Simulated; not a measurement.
# B2Zr, PBE: a self-consistent calculation at fixed positions

Program: an electronic-structure code (development build), plane waves with its own PAW datasets. The cell is a known structure type with other elements put in, then strained and with its atoms displaced. It was generated, and needn't be a real material.

## Input

Lengths are in Å, energies in eV and positions fractional. Keys for the starting density, mixing and convergence are left out.

```yaml
crystal:
  lattice:
    - [3.081946, 0.006118, -0.001552]
    - [-1.535675, 2.672966, 0.002547]
    - [-0.001773, 0.002336, 3.518343]
  atoms:
    - { symbol: B, position: [0.335144, 0.671417, 0.504602] }
    - { symbol: B, position: [0.652952, 0.330882, 0.494588] }
    - { symbol: Zr, position: [0.994011, 0.999566, 0.004193] }
kpoints:
  mp_grid: { grid: [7, 7, 5], shift: [0.5, 0.5, 0.0] }
magnetization:
  spin_polarized: false
scf:
  occupations: { method: fermi_dirac }
  lower_state_search: "off"
hamiltonian:
  pseudopotentials: { kind: paw }
  xc: pbe
basis:
  ecutwfc: 420
```

## Result

- Free energy: -4498.6026 eV per cell, -1499.5342 eV per atom (its zero depends on the PAW datasets)
- Energy extrapolated to zero smearing: -4498.5975 eV per cell
- Valence electrons: 18
- k-points at the start of the run: 123
- Spin: not polarised

Electrons near each atom are the smooth valence density's integral over a sphere (radii in Å: B 1.15, Zr 1.40). The spheres may overlap, only waves up to 11 Å⁻¹ are summed, and the values aren't ionic charges.

| Atom | Electrons |
|---|---|
| B 1 | 3.39 |
| B 2 | 3.39 |
| Zr 3 | 10.51 |

Long-wave Fourier components of the smooth valence density, as its integral over the cell times exp(-iG·r), in electrons:

| h k l | d, Å | Re | Im |
|---|---|---|---|
| 0 0 1 | 3.518 | 3.60 | -0.20 |
| 0 1 0 | 2.676 | 3.97 | 0.02 |
| 1 0 0 | 2.675 | 3.82 | 0.14 |
| 1 -1 0 | 2.666 | 3.96 | 0.13 |
| 0 1 1 | 2.131 | 4.17 | -0.09 |
| 1 0 -1 | 2.130 | 4.25 | 0.25 |
| 1 0 1 | 2.129 | 4.34 | 0.07 |
| 0 1 -1 | 2.129 | 4.24 | 0.09 |
| 1 -1 -1 | 2.127 | 4.22 | 0.24 |
| 1 -1 1 | 2.123 | 4.12 | 0.06 |
| 0 0 2 | 1.759 | 2.88 | -0.12 |
| 1 1 0 | 1.547 | 1.72 | 0.07 |
| 1 -2 0 | 1.541 | 1.68 | 0.06 |
| 2 -1 0 | 1.541 | 1.69 | 0.12 |

This state isn't known to be the ground state.
